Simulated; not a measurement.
# Ni2F8O4Li2, r2SCAN: a self-consistent calculation at fixed positions

Program: an electronic-structure code (development build), plane waves with its own PAW datasets. The cell is a known structure type with other elements put in, at an estimated volume. It was generated, and needn't be a real material.

## Input

Lengths are in Å, energies in eV and positions fractional. Keys for the starting density, mixing and convergence are left out.

```yaml
crystal:
  lattice:
    - [4.696727, 0.0, 0.0]
    - [0.0, 4.696727, 0.0]
    - [0.0, 0.0, 8.82313]
  atoms:
    - { symbol: Ni, position: [0.0, 0.5, 0.77478] }
    - { symbol: Ni, position: [0.5, 0.0, 0.22522] }
    - { symbol: F, position: [0.2239, 0.2761, 0.2565] }
    - { symbol: F, position: [0.2761, 0.7761, 0.7435] }
    - { symbol: F, position: [0.7761, 0.7239, 0.2565] }
    - { symbol: F, position: [0.7239, 0.2239, 0.7435] }
    - { symbol: F, position: [0.1851, 0.3149, 0.5975] }
    - { symbol: F, position: [0.3149, 0.8149, 0.4025] }
    - { symbol: F, position: [0.8149, 0.6851, 0.5975] }
    - { symbol: F, position: [0.6851, 0.1851, 0.4025] }
    - { symbol: O, position: [0.1926, 0.3074, 0.896] }
    - { symbol: O, position: [0.3074, 0.8074, 0.104] }
    - { symbol: O, position: [0.8074, 0.6926, 0.896] }
    - { symbol: O, position: [0.6926, 0.1926, 0.104] }
    - { symbol: Li, position: [0.0, 0.5, 0.4148] }
    - { symbol: Li, position: [0.5, 0.0, 0.5852] }
kpoints:
  mp_grid: { grid: [4, 4, 2], shift: [0.0, 0.0, 0.0] }
magnetization:
  spin_polarized: false
scf:
  occupations: { method: fermi_dirac }
  lower_state_search: "off"
hamiltonian:
  pseudopotentials: { kind: paw }
  xc: r2scan
basis:
  ecutwfc: 500
```

## Result

- Free energy: -20834.7043 eV per cell, -1302.1690 eV per atom (its zero depends on the PAW datasets)
- Energy extrapolated to zero smearing: -20834.3333 eV per cell
- Valence electrons: 122
- k-points at the start of the run: 12
- Spin: not polarised

Electrons near each atom are the smooth valence density's integral over a sphere (radii in Å: Ni 1.38, F 0.96, O 0.95, Li 1.40). The spheres may overlap, only waves up to 11 Å⁻¹ are summed, and the values aren't ionic charges.

| Atom | Electrons |
|---|---|
| Ni 1 | 19.38 |
| Ni 2 | 19.38 |
| F 3 | 6.62 |
| F 4 | 6.62 |
| F 5 | 6.62 |
| F 6 | 6.62 |
| F 7 | 6.64 |
| F 8 | 6.64 |
| F 9 | 6.64 |
| F 10 | 6.64 |
| O 11 | 5.35 |
| O 12 | 5.35 |
| O 13 | 5.35 |
| O 14 | 5.35 |
| Li 15 | 3.21 |
| Li 16 | 3.21 |

Long-wave Fourier components of the smooth valence density, as its integral over the cell times exp(-iG·r), in electrons:

| h k l | d, Å | Re | Im |
|---|---|---|---|
| 0 0 1 | 8.823 | -4.57 | 0.00 |
| 0 0 2 | 4.412 | -37.8 | 0.00 |
| 0 1 1 | 4.146 | 0.00 | -33.1 |
| 0 1 -1 | 4.146 | 0.00 | 33.1 |
| 1 0 1 | 4.146 | 0.00 | 33.1 |
| 1 0 -1 | 4.146 | 0.00 | -33.1 |
| 1 1 0 | 3.321 | -37.7 | 0.00 |
| 1 -1 0 | 3.321 | -37.7 | 0.00 |
| 0 1 2 | 3.216 | 0.00 | -9.63 |
| 0 1 -2 | 3.216 | 0.00 | 9.63 |
| 1 0 2 | 3.216 | 0.00 | 9.63 |
| 1 0 -2 | 3.216 | 0.00 | -9.63 |
| 1 1 1 | 3.108 | 0.12 | 1.45 |
| 1 1 -1 | 3.108 | 0.12 | -1.45 |

This state isn't known to be the ground state.
